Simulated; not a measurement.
# Sm3Ag3Li3, PBE: a self-consistent calculation at fixed positions

Program: an electronic-structure code (development build), plane waves with its own PAW datasets. The cell is a known structure type with other elements put in, then strained and with its atoms displaced. It was generated, and needn't be a real material.

## Input

Lengths are in Å, energies in eV and positions fractional. Keys for the starting density, mixing and convergence are left out.

```yaml
crystal:
  lattice:
    - [3.811845, 6.623838, 0.002232]
    - [-3.825107, 6.631495, 0.002834]
    - [-0.000325, 0.00158, 4.118573]
  atoms:
    - { symbol: Sm, position: [0.627088, 0.383141, 0.510181] }
    - { symbol: Sm, position: [0.422808, 0.997445, 0.450459] }
    - { symbol: Sm, position: [0.031286, 0.558035, 0.518358] }
    - { symbol: Ag, position: [0.324718, 0.394153, 0.103668] }
    - { symbol: Ag, position: [0.685144, 0.655915, 0.979947] }
    - { symbol: Ag, position: [0.998978, 0.016473, 0.518918] }
    - { symbol: Li, position: [0.203549, 0.773125, 0.034388] }
    - { symbol: Li, position: [0.743517, 0.991029, 0.971749] }
    - { symbol: Li, position: [0.018459, 0.267048, 0.078704] }
kpoints:
  mp_grid: { grid: [3, 3, 5], shift: [0.5, 0.5, 0.0] }
magnetization:
  spin_polarized: false
scf:
  occupations: { method: fermi_dirac }
  lower_state_search: "off"
hamiltonian:
  pseudopotentials: { kind: paw }
  xc: pbe
basis:
  ecutwfc: 420
```

## Result

- Free energy: -48106.1218 eV per cell, -5345.1246 eV per atom (its zero depends on the PAW datasets)
- Energy extrapolated to zero smearing: -48104.8279 eV per cell
- Valence electrons: 114
- k-points at the start of the run: 23
- Spin: not polarised

Electrons near each atom are the smooth valence density's integral over a sphere (radii in Å: Sm 1.40, Ag 1.40, Li 1.40). The spheres may overlap, only waves up to 11 Å⁻¹ are summed, and the values aren't ionic charges.

| Atom | Electrons |
|---|---|
| Sm 1 | 13.72 |
| Sm 2 | 13.66 |
| Sm 3 | 13.77 |
| Ag 4 | 18.26 |
| Ag 5 | 18.13 |
| Ag 6 | 18.09 |
| Li 7 | 2.74 |
| Li 8 | 2.67 |
| Li 9 | 2.78 |

Long-wave Fourier components of the smooth valence density, as its integral over the cell times exp(-iG·r), in electrons:

| h k l | d, Å | Re | Im |
|---|---|---|---|
| 1 1 0 | 6.628 | -3.67 | 1.02 |
| 0 1 0 | 6.623 | -12.6 | -2.05 |
| 1 0 0 | 6.612 | -2.32 | 1.13 |
| 0 0 1 | 4.119 | -14.4 | -8.06 |
| 1 2 0 | 3.828 | 26.6 | -27.4 |
| 2 1 0 | 3.821 | 32.5 | 12.1 |
| 1 -1 0 | 3.818 | 20.9 | -8.51 |
| 1 1 1 | 3.499 | -8.63 | 5.43 |
| 0 1 1 | 3.498 | -28.1 | 12.6 |
| 1 1 -1 | 3.497 | -22.1 | -3.39 |
| 0 1 -1 | 3.497 | -14.0 | 6.19 |
| 1 0 1 | 3.496 | -28.2 | 8.90 |
| 1 0 -1 | 3.495 | -4.81 | -5.18 |
| 2 2 0 | 3.314 | 12.0 | 3.79 |

This state isn't known to be the ground state.
